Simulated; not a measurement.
# Ce6C3B2Cl3, r2SCAN: a self-consistent calculation at fixed positions

Program: an electronic-structure code (development build), plane waves with its own PAW datasets. The cell is a known structure type with other elements put in, at an estimated volume. It was generated, and needn't be a real material.

## Input

Lengths are in Å, energies in eV and positions fractional. Keys for the starting density, mixing and convergence are left out.

```yaml
crystal:
  lattice:
    - [8.393009, 0.0, 0.0]
    - [0.0, 3.735972, 0.0]
    - [-3.820829, 0.0, 9.21065]
  atoms:
    - { symbol: Ce, position: [0.37219, 0.5, 0.22227] }
    - { symbol: Ce, position: [0.62781, 0.5, 0.77773] }
    - { symbol: Ce, position: [0.28665, 0.0, 0.48357] }
    - { symbol: Ce, position: [0.71335, 0.0, 0.51643] }
    - { symbol: C, position: [0.5, 0.5, 0.5] }
    - { symbol: B, position: [0.0928, 0.0, 0.065] }
    - { symbol: B, position: [0.9072, 0.0, 0.935] }
    - { symbol: Cl, position: [0.65045, 0.0, 0.18683] }
    - { symbol: Cl, position: [0.34955, 0.0, 0.81317] }
    - { symbol: Cl, position: [0.0, 0.5, 0.5] }
    - { symbol: Ce, position: [0.94329, 0.5, 0.16333] }
    - { symbol: Ce, position: [0.05671, 0.5, 0.83667] }
    - { symbol: C, position: [0.1673, 0.0, 0.2264] }
    - { symbol: C, position: [0.8327, 0.0, 0.7736] }
kpoints:
  mp_grid: { grid: [3, 5, 2], shift: [0.5, 0.5, 0.0] }
magnetization:
  spin_polarized: false
scf:
  occupations: { method: fermi_dirac }
  lower_state_search: standard
hamiltonian:
  pseudopotentials: { kind: paw }
  xc: r2scan
basis:
  ecutwfc: 500
```

## Result

- Free energy: -43872.4478 eV per cell, -3133.7463 eV per atom (its zero depends on the PAW datasets)
- Energy extrapolated to zero smearing: -43871.9498 eV per cell
- Valence electrons: 111
- k-points at the start of the run: 12
- Spin: not polarised

Electrons near each atom are the smooth valence density's integral over a sphere (radii in Å: Ce 1.40, C 1.06, B 1.15, Cl 1.28). The spheres may overlap, only waves up to 11 Å⁻¹ are summed, and the values aren't ionic charges.

| Atom | Electrons |
|---|---|
| Ce 1 | 9.40 |
| Ce 2 | 9.40 |
| Ce 3 | 9.43 |
| Ce 4 | 9.43 |
| C 5 | 3.71 |
| B 6 | 3.53 |
| B 7 | 3.53 |
| Cl 8 | 6.25 |
| Cl 9 | 6.25 |
| Cl 10 | 6.26 |
| Ce 11 | 9.40 |
| Ce 12 | 9.40 |
| C 13 | 4.07 |
| C 14 | 4.07 |

Long-wave Fourier components of the smooth valence density, as its integral over the cell times exp(-iG·r), in electrons:

| h k l | d, Å | Re | Im |
|---|---|---|---|
| 0 0 1 | 9.211 | -5.56 | 0.00 |
| 1 0 0 | 7.752 | 3.68 | 0.00 |
| 1 0 -1 | 7.518 | 20.2 | 0.00 |
| 1 0 1 | 5.053 | 2.23 | 0.00 |
| 1 0 -2 | 4.861 | -1.38 | 0.00 |
| 0 0 2 | 4.605 | -8.50 | 0.00 |
| 2 0 -1 | 4.193 | 3.01 | 0.00 |
| 2 0 0 | 3.876 | 0.95 | 0.00 |
| 2 0 -2 | 3.759 | -1.40 | 0.00 |
| 0 1 0 | 3.736 | -1.07 | 0.00 |
| 0 1 1 | 3.462 | -4.77 | 0.00 |
| 0 1 -1 | 3.462 | -4.77 | 0.00 |
| 1 0 2 | 3.425 | 9.13 | 0.00 |
| 1 1 0 | 3.366 | -5.78 | 0.00 |

This state isn't known to be the ground state.
